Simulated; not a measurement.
# YLuNi4, r2SCAN: a self-consistent calculation at fixed positions

Program: an electronic-structure code (development build), plane waves with its own PAW datasets. The cell is a crystal's, with a point defect. It was generated, and needn't be a real material.

## Input

Lengths are in Å, energies in eV and positions fractional. Keys for the starting density, mixing and convergence are left out.

```yaml
crystal:
  lattice:
    - [-0.055864, 3.761671, 3.471205]
    - [3.441017, 0.036569, 3.378772]
    - [3.457495, 3.685716, 0.020091]
  atoms:
    - { symbol: "Y", position: [0.004776, 0.012981, 0.008967] }
    - { symbol: Lu, position: [0.251992, 0.214872, 0.263338] }
    - { symbol: Ni, position: [0.663091, 0.613778, 0.615543] }
    - { symbol: Ni, position: [0.116422, 0.632235, 0.615623] }
    - { symbol: Ni, position: [0.622473, 0.613763, 0.135681] }
    - { symbol: Ni, position: [0.636857, 0.094698, 0.63187] }
kpoints:
  mp_grid: { grid: [4, 5, 5], shift: [0.0, 0.5, 0.0] }
magnetization:
  spin_polarized: false
scf:
  occupations: { method: fermi_dirac }
  lower_state_search: "off"
hamiltonian:
  pseudopotentials: { kind: paw }
  xc: r2scan
basis:
  ecutwfc: 500
```

## Result

- Free energy: -41986.6728 eV per cell, -6997.7788 eV per atom (its zero depends on the PAW datasets)
- Energy extrapolated to zero smearing: -41986.6189 eV per cell
- Valence electrons: 108
- k-points at the start of the run: 51
- Spin: not polarised

Electrons near each atom are the smooth valence density's integral over a sphere (radii in Å: Y 1.40, Lu 1.40, Ni 1.38). The spheres may overlap, only waves up to 11 Å⁻¹ are summed, and the values aren't ionic charges.

| Atom | Electrons |
|---|---|
| Y 1 | 9.11 |
| Lu 2 | 23.05 |
| Ni 3 | 17.90 |
| Ni 4 | 17.92 |
| Ni 5 | 17.90 |
| Ni 6 | 17.94 |

Long-wave Fourier components of the smooth valence density, as its integral over the cell times exp(-iG·r), in electrons:

| h k l | d, Å | Re | Im |
|---|---|---|---|
| 1 0 0 | 4.158 | -10.8 | 5.09 |
| 1 1 1 | 4.069 | -14.4 | -6.10 |
| 0 0 1 | 4.044 | -17.9 | -0.08 |
| 0 1 0 | 4.013 | -9.47 | 2.90 |
| 1 0 1 | 3.704 | -17.9 | 1.51 |
| 0 1 1 | 3.477 | -12.4 | -3.42 |
| 1 1 0 | 3.413 | -15.0 | -4.32 |
| 2 1 1 | 2.550 | 20.3 | 4.09 |
| 1 -1 0 | 2.548 | 19.1 | -5.81 |
| 1 1 2 | 2.522 | 19.3 | 2.83 |
| 0 1 -1 | 2.471 | 18.8 | -1.23 |
| 1 0 -1 | 2.461 | 18.5 | -3.74 |
| 1 2 1 | 2.411 | 18.1 | 2.72 |
| 2 0 1 | 2.234 | 23.4 | 25.5 |

This state isn't known to be the ground state.
